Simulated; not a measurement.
# ZnC6Li2, PBE: a self-consistent calculation at fixed positions

Program: an electronic-structure code (development build), plane waves with its own PAW datasets. The cell is a known structure type with other elements put in, then strained and with its atoms displaced. It was generated, and needn't be a real material.

## Input

Lengths are in Å, energies in eV and positions fractional. Keys for the starting density, mixing and convergence are left out.

```yaml
crystal:
  lattice:
    - [2.305199, 4.013089, -0.012]
    - [-2.362485, 4.046163, 0.036417]
    - [-0.045348, 0.013204, 4.308504]
  atoms:
    - { symbol: Zn, position: [0.00682, 0.988418, 0.9792] }
    - { symbol: C, position: [0.675051, 0.30832, 0.258576] }
    - { symbol: C, position: [0.00318, 0.654912, 0.246738] }
    - { symbol: C, position: [0.307487, 0.997603, 0.258624] }
    - { symbol: C, position: [0.005367, 0.289165, 0.744582] }
    - { symbol: C, position: [0.306968, 0.659528, 0.760156] }
    - { symbol: C, position: [0.670016, 0.004717, 0.741249] }
    - { symbol: Li, position: [0.345055, 0.316009, 0.498528] }
    - { symbol: Li, position: [0.669982, 0.63978, 0.50547] }
kpoints:
  mp_grid: { grid: [5, 5, 4], shift: [0.0, 0.5, 0.5] }
magnetization:
  spin_polarized: false
scf:
  occupations: { method: fermi_dirac }
  lower_state_search: "off"
hamiltonian:
  pseudopotentials: { kind: paw }
  xc: pbe
basis:
  ecutwfc: 420
```

## Result

- Free energy: -5204.4208 eV per cell, -578.2690 eV per atom (its zero depends on the PAW datasets)
- Energy extrapolated to zero smearing: -5204.3563 eV per cell
- Valence electrons: 42
- k-points at the start of the run: 50
- Spin: not polarised

Electrons near each atom are the smooth valence density's integral over a sphere (radii in Å: Zn 1.40, C 1.06, Li 1.40). The spheres may overlap, only waves up to 11 Å⁻¹ are summed, and the values aren't ionic charges.

| Atom | Electrons |
|---|---|
| Zn 1 | 13.76 |
| C 2 | 3.31 |
| C 3 | 3.28 |
| C 4 | 3.35 |
| C 5 | 3.49 |
| C 6 | 3.42 |
| C 7 | 3.38 |
| Li 8 | 5.11 |
| Li 9 | 4.64 |

Long-wave Fourier components of the smooth valence density, as its integral over the cell times exp(-iG·r), in electrons:

| h k l | d, Å | Re | Im |
|---|---|---|---|
| 0 0 1 | 4.308 | 4.65 | 1.36 |
| 0 1 0 | 4.063 | 7.99 | -0.38 |
| 1 1 0 | 4.029 | 8.48 | 0.49 |
| 1 0 0 | 4.014 | 8.14 | -0.75 |
| 0 1 1 | 2.987 | 10.0 | 2.59 |
| 1 0 -1 | 2.959 | 10.3 | -1.68 |
| 1 1 1 | 2.951 | 9.81 | 1.87 |
| 1 1 -1 | 2.934 | 10.3 | -0.86 |
| 0 1 -1 | 2.925 | 9.87 | -0.10 |
| 1 0 1 | 2.915 | 10.3 | 0.38 |
| 1 2 0 | 2.342 | 5.75 | 0.44 |
| 1 -1 0 | 2.333 | 5.83 | -1.19 |
| 2 1 0 | 2.314 | 6.08 | -0.67 |
| 0 0 2 | 2.154 | 1.82 | 1.83 |

This state isn't known to be the ground state.
